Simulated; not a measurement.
# Sb8Zn8, PBE: a self-consistent calculation at fixed positions

Program: an electronic-structure code (development build), plane waves with its own PAW datasets. The cell is a known structure type with other elements put in, then strained and with its atoms displaced. It was generated, and needn't be a real material.

## Input

Lengths are in Å, energies in eV and positions fractional. Keys for the starting density, mixing and convergence are left out.

```yaml
crystal:
  lattice:
    - [6.163094, 0.051619, -0.012416]
    - [0.066361, 7.9475, 0.06839]
    - [-0.016581, 0.071045, 8.250361]
  atoms:
    - { symbol: Sb, position: [0.139138, 0.072157, 0.099503] }
    - { symbol: Sb, position: [0.365084, 0.924404, 0.607859] }
    - { symbol: Sb, position: [0.648497, 0.420517, 0.895253] }
    - { symbol: Sb, position: [0.859684, 0.572701, 0.406097] }
    - { symbol: Sb, position: [0.868188, 0.921442, 0.89469] }
    - { symbol: Sb, position: [0.641965, 0.067126, 0.39858] }
    - { symbol: Sb, position: [0.359359, 0.574317, 0.104008] }
    - { symbol: Sb, position: [0.132811, 0.431475, 0.604025] }
    - { symbol: Zn, position: [0.538448, 0.629531, 0.630924] }
    - { symbol: Zn, position: [0.950663, 0.387063, 0.129772] }
    - { symbol: Zn, position: [0.038134, 0.876155, 0.35986] }
    - { symbol: Zn, position: [0.46551, 0.118996, 0.861599] }
    - { symbol: Zn, position: [0.460933, 0.378861, 0.364944] }
    - { symbol: Zn, position: [0.045969, 0.616969, 0.861601] }
    - { symbol: Zn, position: [0.958052, 0.119438, 0.636194] }
    - { symbol: Zn, position: [0.540863, 0.883445, 0.136014] }
kpoints:
  mp_grid: { grid: [3, 3, 3], shift: [0.5, 0.5, 0.0] }
magnetization:
  spin_polarized: false
scf:
  occupations: { method: fermi_dirac }
  lower_state_search: "off"
hamiltonian:
  pseudopotentials: { kind: paw }
  xc: pbe
basis:
  ecutwfc: 420
```

## Result

- Free energy: -78427.8572 eV per cell, -4901.7411 eV per atom (its zero depends on the PAW datasets)
- Energy extrapolated to zero smearing: -78427.8477 eV per cell
- Valence electrons: 216
- k-points at the start of the run: 14
- Spin: not polarised

Electrons near each atom are the smooth valence density's integral over a sphere (radii in Å: Sb 1.40, Zn 1.40). The spheres may overlap, only waves up to 11 Å⁻¹ are summed, and the values aren't ionic charges.

| Atom | Electrons |
|---|---|
| Sb 1 | 13.15 |
| Sb 2 | 13.20 |
| Sb 3 | 13.16 |
| Sb 4 | 13.21 |
| Sb 5 | 13.17 |
| Sb 6 | 13.17 |
| Sb 7 | 13.15 |
| Sb 8 | 13.21 |
| Zn 9 | 11.16 |
| Zn 10 | 11.12 |
| Zn 11 | 11.12 |
| Zn 12 | 11.14 |
| Zn 13 | 11.11 |
| Zn 14 | 11.17 |
| Zn 15 | 11.13 |
| Zn 16 | 11.11 |

Long-wave Fourier components of the smooth valence density, as its integral over the cell times exp(-iG·r), in electrons:

| h k l | d, Å | Re | Im |
|---|---|---|---|
| 0 0 1 | 8.249 | -0.32 | 1.74 |
| 0 1 0 | 7.946 | 0.16 | 1.81 |
| 1 0 0 | 6.162 | 0.97 | 1.62 |
| 0 1 1 | 5.773 | 0.81 | -1.31 |
| 0 1 -1 | 5.674 | 0.20 | -1.45 |
| 1 0 -1 | 4.947 | 1.03 | -2.13 |
| 1 0 1 | 4.927 | 1.02 | 0.05 |
| 1 1 0 | 4.910 | -0.52 | 0.27 |
| 1 -1 0 | 4.830 | -3.48 | -0.12 |
| 1 1 1 | 4.232 | 6.49 | -1.12 |
| 1 1 -1 | 4.205 | 4.92 | 0.67 |
| 1 -1 -1 | 4.194 | 4.02 | 0.33 |
| 1 -1 1 | 4.144 | 3.10 | -3.72 |
| 0 0 2 | 4.125 | 14.2 | -0.73 |

This state isn't known to be the ground state.
